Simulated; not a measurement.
# KZn4As3, a composed functional: a self-consistent calculation at fixed positions

Program: an electronic-structure code (development build), plane waves with its own PAW datasets. The cell is a known structure type with other elements put in, then strained and with its atoms displaced. It was generated, and needn't be a real material.

## Input

Lengths are in Å, energies in eV and positions fractional. Keys for the starting density, mixing and convergence are left out.

```yaml
crystal:
  lattice:
    - [3.931762, 0.022463, -0.004799]
    - [0.022463, 3.958203, -0.008344]
    - [-0.012139, -0.021107, 10.116646]
  atoms:
    - { symbol: K, position: [0.994913, 0.060782, 0.508583] }
    - { symbol: Zn, position: [0.949213, 0.545649, 0.135622] }
    - { symbol: Zn, position: [0.524953, 0.985775, 0.150357] }
    - { symbol: Zn, position: [0.001615, 0.526002, 0.839688] }
    - { symbol: Zn, position: [0.562854, 0.029108, 0.847188] }
    - { symbol: As, position: [0.529387, 0.481268, 0.27413] }
    - { symbol: As, position: [0.493678, 0.516515, 0.714874] }
    - { symbol: As, position: [0.976977, 0.951982, 0.003105] }
kpoints:
  mp_grid: { grid: [5, 5, 2], shift: [0.0, 0.0, 0.0] }
magnetization:
  spin_polarized: false
scf:
  occupations: { method: fermi_dirac, width: 0.0297 }
  lower_state_search: "off"
hamiltonian:
  pseudopotentials: { kind: paw }
  xc: { exchange: { rpw86: 0.16, slater: 0.84 }, correlation: lyp }
basis:
  ecutwfc: 420
```

## Result

- Free energy: -28712.6211 eV per cell, -3589.0776 eV per atom (its zero depends on the PAW datasets)
- Energy extrapolated to zero smearing: -28712.6211 eV per cell
- Valence electrons: 102
- k-points at the start of the run: 26
- Spin: not polarised

Electrons near each atom are the smooth valence density's integral over a sphere (radii in Å: K 1.40, Zn 1.40, As 1.40). The spheres may overlap, only waves up to 11 Å⁻¹ are summed, and the values aren't ionic charges.

| Atom | Electrons |
|---|---|
| K 1 | 7.81 |
| Zn 2 | 11.97 |
| Zn 3 | 11.77 |
| Zn 4 | 11.70 |
| Zn 5 | 11.66 |
| As 6 | 14.40 |
| As 7 | 14.37 |
| As 8 | 14.74 |

Long-wave Fourier components of the smooth valence density, as its integral over the cell times exp(-iG·r), in electrons:

| h k l | d, Å | Re | Im |
|---|---|---|---|
| 0 0 1 | 10.117 | 27.8 | 1.13 |
| 0 0 2 | 5.058 | -16.8 | -3.91 |
| 0 1 0 | 3.958 | -6.26 | 4.41 |
| 1 0 0 | 3.932 | -5.28 | 11.7 |
| 0 1 -1 | 3.691 | 9.07 | 8.46 |
| 0 1 1 | 3.681 | 10.0 | 6.78 |
| 1 0 -1 | 3.667 | 7.00 | 4.32 |
| 1 0 1 | 3.662 | 13.1 | 7.70 |
| 0 0 3 | 3.372 | -16.6 | -2.80 |
| 0 1 -2 | 3.123 | 29.0 | -0.01 |
| 0 1 2 | 3.111 | 37.0 | 1.46 |
| 1 0 -2 | 3.108 | 34.7 | -2.38 |
| 1 0 2 | 3.101 | 35.2 | -0.93 |
| 1 1 0 | 2.805 | 1.45 | 7.46 |

This state isn't known to be the ground state.
